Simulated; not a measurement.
# Sr4Ga4Mg2, r2SCAN: a self-consistent calculation at fixed positions

Program: an electronic-structure code (development build), plane waves with its own PAW datasets. The cell is a known structure type with other elements put in, then strained and with its atoms displaced. It was generated, and needn't be a real material.

## Input

Lengths are in Å, energies in eV and positions fractional. Keys for the starting density, mixing and convergence are left out.

```yaml
crystal:
  lattice:
    - [7.778314, -0.058135, -0.025518]
    - [-0.058135, 7.807084, 0.033532]
    - [-0.013963, 0.018348, 4.272532]
  atoms:
    - { symbol: Sr, position: [0.160929, 0.669886, 0.471602] }
    - { symbol: Sr, position: [0.33452, 0.188925, 0.505199] }
    - { symbol: Sr, position: [0.827626, 0.316657, 0.496419] }
    - { symbol: Sr, position: [0.661482, 0.833919, 0.487746] }
    - { symbol: Ga, position: [0.383888, 0.870544, 0.04008] }
    - { symbol: Ga, position: [0.114447, 0.372712, 0.980038] }
    - { symbol: Ga, position: [0.621942, 0.106766, 0.984495] }
    - { symbol: Ga, position: [0.887255, 0.639513, 0.982045] }
    - { symbol: Mg, position: [0.001731, 0.991083, 0.007077] }
    - { symbol: Mg, position: [0.475123, 0.521392, 0.015417] }
kpoints:
  mp_grid: { grid: [3, 3, 4], shift: [0.0, 0.0, 0.5] }
magnetization:
  spin_polarized: false
scf:
  occupations: { method: fermi_dirac, width: 0.0141 }
  lower_state_search: "off"
hamiltonian:
  pseudopotentials: { kind: paw }
  xc: r2scan
basis:
  ecutwfc: 500
```

## Result

- Free energy: -33236.1906 eV per cell, -3323.6191 eV per atom (its zero depends on the PAW datasets)
- Energy extrapolated to zero smearing: -33236.1855 eV per cell
- Valence electrons: 112
- k-points at the start of the run: 18
- Spin: not polarised

Electrons near each atom are the smooth valence density's integral over a sphere (radii in Å: Sr 1.40, Ga 1.40, Mg 1.40). The spheres may overlap, only waves up to 11 Å⁻¹ are summed, and the values aren't ionic charges.

| Atom | Electrons |
|---|---|
| Sr 1 | 8.14 |
| Sr 2 | 8.11 |
| Sr 3 | 8.09 |
| Sr 4 | 8.14 |
| Ga 5 | 12.11 |
| Ga 6 | 12.06 |
| Ga 7 | 12.10 |
| Ga 8 | 12.03 |
| Mg 9 | 8.84 |
| Mg 10 | 8.82 |

Long-wave Fourier components of the smooth valence density, as its integral over the cell times exp(-iG·r), in electrons:

| h k l | d, Å | Re | Im |
|---|---|---|---|
| 0 1 0 | 7.806 | 1.62 | 2.83 |
| 1 0 0 | 7.777 | 0.36 | -1.13 |
| 1 -1 0 | 5.551 | -13.4 | 4.80 |
| 1 1 0 | 5.469 | -14.0 | 3.04 |
| 0 0 1 | 4.272 | 32.9 | -1.84 |
| 0 2 0 | 3.903 | 0.29 | -0.35 |
| 2 0 0 | 3.889 | 8.16 | 1.53 |
| 0 1 1 | 3.761 | 5.33 | 1.71 |
| 1 0 -1 | 3.755 | 3.66 | -4.08 |
| 1 0 1 | 3.734 | -1.64 | 1.84 |
| 0 1 -1 | 3.734 | -2.67 | 5.32 |
| 1 -2 0 | 3.510 | -13.4 | -1.26 |
| 2 -1 0 | 3.502 | 10.9 | -6.29 |
| 1 2 0 | 3.468 | 8.79 | 1.42 |

This state isn't known to be the ground state.
